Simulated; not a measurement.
# Bi2YIO4, r2SCANh: a self-consistent calculation at fixed positions

Program: an electronic-structure code (development build), plane waves with its own PAW datasets. The cell is strained, with displaced atoms. It was generated, and needn't be a real material.

## Input

Lengths are in Å, energies in eV and positions fractional. Keys for the starting density, mixing and convergence are left out.

```yaml
crystal:
  lattice:
    - [3.800736, 0.055144, -0.043279]
    - [0.055144, 3.701779, -0.003836]
    - [-0.106063, -0.009401, 9.369085]
  atoms:
    - { symbol: Bi, position: [0.48068, 0.515432, 0.741974] }
    - { symbol: Bi, position: [0.478013, 0.507969, 0.245205] }
    - { symbol: "Y", position: [0.948369, 0.972124, 0.995805] }
    - { symbol: I, position: [0.054256, 0.040563, 0.501826] }
    - { symbol: O, position: [0.535981, 0.091897, 0.862075] }
    - { symbol: O, position: [0.018497, 0.471202, 0.844692] }
    - { symbol: O, position: [0.534751, 0.003462, 0.145888] }
    - { symbol: O, position: [0.036815, 0.443631, 0.142348] }
kpoints:
  mp_grid: { grid: [3, 4, 1], shift: [0, 0, 0] }
magnetization:
  spin_polarized: false
scf:
  occupations: { method: fermi_dirac }
hamiltonian:
  pseudopotentials: { kind: paw }
  xc: r2scanh
basis:
  ecutwfc: 500
```

## Result

The hybrid ran on the mesh above. Its free energy and density were then corrected to a 5×5×2 mesh, by adding the change that an r2SCAN run showed between the two meshes.

- Free energy: -38484.6207 eV per cell, -4810.5776 eV per atom (its zero depends on the PAW datasets)
- Valence electrons: 82
- k-points at the start of the run: 7
- Spin: not polarised

Electrons near each atom are the smooth valence density's integral over a sphere (radii in Å: Bi 1.40, Y 1.40, I 1.40, O 0.95). The spheres may overlap, only waves up to 11 Å⁻¹ are summed, and the values aren't ionic charges.

| Atom | Electrons |
|---|---|
| Bi 1 | 13.10 |
| Bi 2 | 13.15 |
| Y 3 | 9.23 |
| I 4 | 15.19 |
| O 5 | 5.92 |
| O 6 | 5.85 |
| O 7 | 5.89 |
| O 8 | 5.89 |

Long-wave Fourier components of the smooth valence density, as the integral over the cell of the density times exp(-iG·r), in electrons:

| h k l | d, Å | Re | Im |
|---|---|---|---|
| 0 0 1 | 9.367 | 7.93 | 0.54 |
| 0 0 2 | 4.684 | -6.23 | -1.80 |
| 1 0 0 | 3.799 | -1.29 | -3.88 |
| 0 1 0 | 3.701 | -1.34 | -6.01 |
| 1 0 -1 | 3.548 | -4.35 | 5.43 |
| 1 0 1 | 3.493 | -5.39 | 6.87 |
| 0 1 -1 | 3.444 | -5.44 | 1.29 |
| 0 1 1 | 3.440 | -3.64 | -0.39 |
| 0 0 3 | 3.122 | -21.4 | 0.44 |
| 1 0 -2 | 2.984 | 30.1 | -0.87 |
| 1 0 2 | 2.918 | 27.6 | 1.19 |
| 0 1 -2 | 2.906 | 28.9 | -2.38 |
| 0 1 2 | 2.901 | 32.1 | -1.12 |
| 1 1 0 | 2.691 | 9.97 | 1.08 |

This state isn't known to be the ground state.
